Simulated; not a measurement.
# Sr2Be2Zn2Ir2, PBE: a self-consistent calculation at fixed positions

Program: an electronic-structure code (development build), plane waves with its own PAW datasets. The cell is a known structure type with other elements put in, at an estimated volume. It was generated, and needn't be a real material.

## Input

Lengths are in Å, energies in eV and positions fractional. Keys for the starting density, mixing and convergence are left out.

```yaml
crystal:
  lattice:
    - [3.912964, 0.0, 0.0]
    - [0.0, 3.912964, 0.0]
    - [0.0, 0.0, 8.746338]
  atoms:
    - { symbol: Sr, position: [0.25, 0.25, 0.3424] }
    - { symbol: Sr, position: [0.75, 0.75, 0.6576] }
    - { symbol: Be, position: [0.25, 0.75, 0.5] }
    - { symbol: Be, position: [0.75, 0.25, 0.5] }
    - { symbol: Zn, position: [0.25, 0.75, 0.0] }
    - { symbol: Zn, position: [0.75, 0.25, 0.0] }
    - { symbol: Ir, position: [0.75, 0.75, 0.1642] }
    - { symbol: Ir, position: [0.25, 0.25, 0.8358] }
kpoints:
  mp_grid: { grid: [5, 5, 2], shift: [0.0, 0.0, 0.0] }
magnetization:
  spin_polarized: false
scf:
  occupations: { method: fermi_dirac }
  lower_state_search: "off"
hamiltonian:
  pseudopotentials: { kind: paw }
  xc: pbe
basis:
  ecutwfc: 420
```

## Result

- Free energy: -37773.3927 eV per cell, -4721.6741 eV per atom (its zero depends on the PAW datasets)
- Energy extrapolated to zero smearing: -37773.3350 eV per cell
- Valence electrons: 82
- k-points at the start of the run: 12
- Spin: not polarised

Electrons near each atom are the smooth valence density's integral over a sphere (radii in Å: Sr 1.40, Be 1.31, Zn 1.40, Ir 1.40). The spheres may overlap, only waves up to 11 Å⁻¹ are summed, and the values aren't ionic charges.

| Atom | Electrons |
|---|---|
| Sr 1 | 8.46 |
| Sr 2 | 8.46 |
| Be 3 | 1.96 |
| Be 4 | 1.96 |
| Zn 5 | 11.86 |
| Zn 6 | 11.86 |
| Ir 7 | 16.03 |
| Ir 8 | 16.03 |

Long-wave Fourier components of the smooth valence density, as its integral over the cell times exp(-iG·r), in electrons:

| h k l | d, Å | Re | Im |
|---|---|---|---|
| 0 0 1 | 8.746 | 25.8 | 0.00 |
| 0 0 2 | 4.373 | 4.55 | 0.00 |
| 0 1 1 | 3.572 | 10.5 | 0.00 |
| 0 1 -1 | 3.572 | -10.5 | 0.00 |
| 1 0 1 | 3.572 | 10.5 | 0.00 |
| 1 0 -1 | 3.572 | -10.5 | 0.00 |
| 0 1 2 | 2.916 | 25.3 | 0.00 |
| 0 1 -2 | 2.916 | -25.3 | 0.00 |
| 1 0 2 | 2.916 | 25.3 | 0.00 |
| 1 0 -2 | 2.916 | -25.3 | 0.00 |
| 0 0 3 | 2.915 | 4.88 | 0.00 |
| 1 1 0 | 2.767 | -9.87 | 0.00 |
| 1 -1 0 | 2.767 | 9.87 | 0.00 |
| 1 1 1 | 2.638 | 10.3 | 0.00 |

This state isn't known to be the ground state.
